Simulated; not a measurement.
# HRb2Cl6, PBE: a self-consistent calculation at fixed positions

Program: an electronic-structure code (development build), plane waves with its own PAW datasets. The cell is a known structure type with other elements put in, then strained and with its atoms displaced. It was generated, and needn't be a real material.

## Input

Lengths are in Å, energies in eV and positions fractional. Keys for the starting density, mixing and convergence are left out.

```yaml
crystal:
  lattice:
    - [0.057872, 4.952015, 4.851502]
    - [4.884632, 0.051035, 4.858339]
    - [4.968298, 5.042517, -0.03263]
  atoms:
    - { symbol: H, position: [0.000558, 0.012424, 0.998594] }
    - { symbol: Rb, position: [0.254864, 0.248668, 0.235418] }
    - { symbol: Rb, position: [0.751384, 0.746717, 0.73375] }
    - { symbol: Cl, position: [0.221906, 0.764186, 0.777498] }
    - { symbol: Cl, position: [0.767969, 0.231438, 0.7724] }
    - { symbol: Cl, position: [0.761906, 0.232509, 0.24601] }
    - { symbol: Cl, position: [0.234073, 0.736173, 0.2457] }
    - { symbol: Cl, position: [0.747674, 0.755713, 0.255387] }
    - { symbol: Cl, position: [0.227058, 0.222784, 0.773428] }
kpoints:
  mp_grid: { grid: [3, 3, 3], shift: [0.0, 0.5, 0.5] }
magnetization:
  spin_polarized: false
scf:
  occupations: { method: fermi_dirac }
  lower_state_search: "off"
hamiltonian:
  pseudopotentials: { kind: paw }
  xc: pbe
basis:
  ecutwfc: 420
```

## Result

- Free energy: -13031.7310 eV per cell, -1447.9701 eV per atom (its zero depends on the PAW datasets)
- Energy extrapolated to zero smearing: -13031.4534 eV per cell
- Valence electrons: 61
- k-points at the start of the run: 14
- Spin: not polarised

Electrons near each atom are the smooth valence density's integral over a sphere (radii in Å: H 0.66, Rb 1.40, Cl 1.28). The spheres may overlap, only waves up to 11 Å⁻¹ are summed, and the values aren't ionic charges.

| Atom | Electrons |
|---|---|
| H 1 | 0.34 |
| Rb 2 | 7.45 |
| Rb 3 | 7.45 |
| Cl 4 | 6.01 |
| Cl 5 | 6.02 |
| Cl 6 | 6.01 |
| Cl 7 | 6.01 |
| Cl 8 | 6.00 |
| Cl 9 | 6.02 |

Long-wave Fourier components of the smooth valence density, as its integral over the cell times exp(-iG·r), in electrons:

| h k l | d, Å | Re | Im |
|---|---|---|---|
| 0 0 1 | 5.752 | 3.44 | -0.22 |
| 1 1 1 | 5.701 | 5.21 | 0.10 |
| 0 1 0 | 5.624 | 3.15 | 0.05 |
| 1 0 0 | 5.614 | 4.00 | 0.14 |
| 1 0 1 | 4.970 | -1.05 | -0.69 |
| 0 1 1 | 4.896 | -1.00 | -0.57 |
| 1 1 0 | 4.871 | -1.10 | 0.14 |
| 1 1 2 | 3.539 | 2.31 | 2.42 |
| 0 1 -1 | 3.493 | 2.34 | -2.79 |
| 2 1 1 | 3.465 | 2.48 | -0.40 |
| 1 0 -1 | 3.462 | 2.41 | -3.14 |
| 1 2 1 | 3.444 | 2.13 | 1.09 |
| 1 -1 0 | 3.439 | 2.26 | 0.38 |
| 1 0 2 | 3.019 | -0.42 | 0.20 |

This state isn't known to be the ground state.
